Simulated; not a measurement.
# Os4Lu2, a composed functional: a self-consistent calculation at fixed positions

Program: an electronic-structure code (development build), plane waves with its own PAW datasets. The cell is a known structure type with other elements put in, then strained and with its atoms displaced. It was generated, and needn't be a real material.

## Input

Lengths are in Å, energies in eV and positions fractional. Keys for the starting density, mixing and convergence are left out.

```yaml
crystal:
  lattice:
    - [0.003125, 3.629349, 3.654057]
    - [3.620165, 0.016113, 3.641069]
    - [3.612149, 3.608345, 0.02413]
  atoms:
    - { symbol: Os, position: [0.633992, 0.630225, 0.624872] }
    - { symbol: Os, position: [0.124922, 0.655235, 0.61834] }
    - { symbol: Os, position: [0.616291, 0.623676, 0.12276] }
    - { symbol: Os, position: [0.628198, 0.123504, 0.622037] }
    - { symbol: Lu, position: [0.998515, 0.002588, 0.995517] }
    - { symbol: Lu, position: [0.254735, 0.248178, 0.240822] }
kpoints:
  mp_grid: { grid: [4, 4, 4], shift: [0.0, 0.0, 0.5] }
magnetization:
  spin_polarized: false
scf:
  occupations: { method: fermi_dirac }
  lower_state_search: "off"
hamiltonian:
  pseudopotentials: { kind: paw }
  xc: { exchange: r2scan, correlation: pbe }
basis:
  ecutwfc: 500
```

## Result

- Free energy: -75066.2429 eV per cell, -12511.0405 eV per atom (its zero depends on the PAW datasets)
- Energy extrapolated to zero smearing: -75066.1647 eV per cell
- Valence electrons: 114
- k-points at the start of the run: 32
- Spin: not polarised

Electrons near each atom are the smooth valence density's integral over a sphere (radii in Å: Os 1.40, Lu 1.40). The spheres may overlap, only waves up to 11 Å⁻¹ are summed, and the values aren't ionic charges.

| Atom | Electrons |
|---|---|
| Os 1 | 15.39 |
| Os 2 | 15.39 |
| Os 3 | 15.41 |
| Os 4 | 15.41 |
| Lu 5 | 23.21 |
| Lu 6 | 23.20 |

Long-wave Fourier components of the smooth valence density, as the integral over the cell of the density times exp(-iG·r), in electrons:

| h k l | d, Å | Re | Im |
|---|---|---|---|
| 1 1 1 | 4.197 | 2.98 | 3.76 |
| 1 0 0 | 4.192 | 3.10 | -3.12 |
| 0 1 0 | 4.172 | 5.74 | -2.10 |
| 0 0 1 | 4.160 | 4.28 | -3.30 |
| 1 1 0 | 3.635 | 1.88 | 0.09 |
| 0 1 1 | 3.615 | -2.44 | -0.99 |
| 1 0 1 | 3.611 | -1.82 | 0.16 |
| 2 1 1 | 2.575 | 31.1 | 3.79 |
| 1 2 1 | 2.567 | 30.5 | -0.20 |
| 1 0 -1 | 2.559 | 30.8 | -2.37 |
| 1 -1 0 | 2.556 | 31.0 | -1.28 |
| 1 1 2 | 2.553 | 30.8 | 1.66 |
| 0 1 -1 | 2.549 | 30.5 | -3.29 |
| 2 2 1 | 2.197 | 19.5 | -24.6 |

This state isn't known to be the ground state.
